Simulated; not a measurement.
# Cu2Sc2O4, a composed functional: a self-consistent calculation at fixed positions

Program: an electronic-structure code (development build), plane waves with its own PAW datasets. The cell matches entry 4000167 of the Crystallography Open Database, at 1.023 times its volume per atom.

## Input

Lengths are in Å, energies in eV and positions fractional. Keys for the starting density, mixing and convergence are left out.

```yaml
crystal:
  lattice:
    - [3.26689737, 0.0, 0.0]
    - [-1.63344869, 2.82921857, 0.0]
    - [0.0, 0.0, 11.51807534]
  atoms:
    - { symbol: Cu, position: [0.3333, 0.6667, 0.25] }
    - { symbol: Cu, position: [0.6666, 0.3333, 0.75] }
    - { symbol: Sc, position: [0.0, 0.0, 0.0] }
    - { symbol: Sc, position: [0.0, 0.0, 0.5] }
    - { symbol: O, position: [0.3333, 0.6667, 0.08994] }
    - { symbol: O, position: [0.6666, 0.3333, 0.58994] }
    - { symbol: O, position: [0.3333, 0.6667, 0.41006] }
    - { symbol: O, position: [0.6667, 0.3334, 0.91006] }
kpoints:
  mp_grid: { grid: [6, 6, 2], shift: [0.0, 0.0, 0.5] }
magnetization:
  spin_polarized: false
scf:
  occupations: { method: fermi_dirac, width: 0.0507 }
  lower_state_search: "off"
hamiltonian:
  pseudopotentials: { kind: paw }
  xc: { exchange: { pbe: 0.8, rpw86: 0.2 }, correlation: pbe }
basis:
  ecutwfc: 420
```

## Result

- Free energy: -19824.7961 eV per cell, -2478.0995 eV per atom (its zero depends on the PAW datasets)
- Energy extrapolated to zero smearing: -19824.7961 eV per cell
- Valence electrons: 84
- k-points at the start of the run: 36
- Spin: not polarised

Electrons near each atom are the smooth valence density's integral over a sphere (radii in Å: Cu 1.40, Sc 1.40, O 0.95). The spheres may overlap, only waves up to 11 Å⁻¹ are summed, and the values aren't ionic charges.

| Atom | Electrons |
|---|---|
| Cu 1 | 18.93 |
| Cu 2 | 18.93 |
| Sc 3 | 9.84 |
| Sc 4 | 9.83 |
| O 5 | 5.74 |
| O 6 | 5.74 |
| O 7 | 5.74 |
| O 8 | 5.74 |

Long-wave Fourier components of the smooth valence density, as its integral over the cell times exp(-iG·r), in electrons:

| h k l | d, Å | Re | Im |
|---|---|---|---|
| 0 0 2 | 5.759 | -7.24 | 0.00 |
| 0 0 4 | 2.880 | 29.7 | 0.00 |
| 0 1 0 | 2.829 | -10.9 | 0.00 |
| 1 -1 0 | 2.829 | -10.9 | -0.01 |
| 1 0 0 | 2.829 | -10.9 | -0.01 |
| 0 1 1 | 2.748 | 32.0 | 0.00 |
| 0 1 -1 | 2.748 | -32.0 | 0.00 |
| 1 -1 1 | 2.748 | 32.0 | 0.01 |
| 1 -1 -1 | 2.748 | -32.0 | -0.01 |
| 1 0 1 | 2.748 | -32.0 | -0.01 |
| 1 0 -1 | 2.748 | 32.0 | 0.01 |
| 0 1 2 | 2.539 | 20.7 | 0.00 |
| 0 1 -2 | 2.539 | 20.7 | 0.00 |
| 1 -1 2 | 2.539 | 20.7 | 0.00 |

This state isn't known to be the ground state.
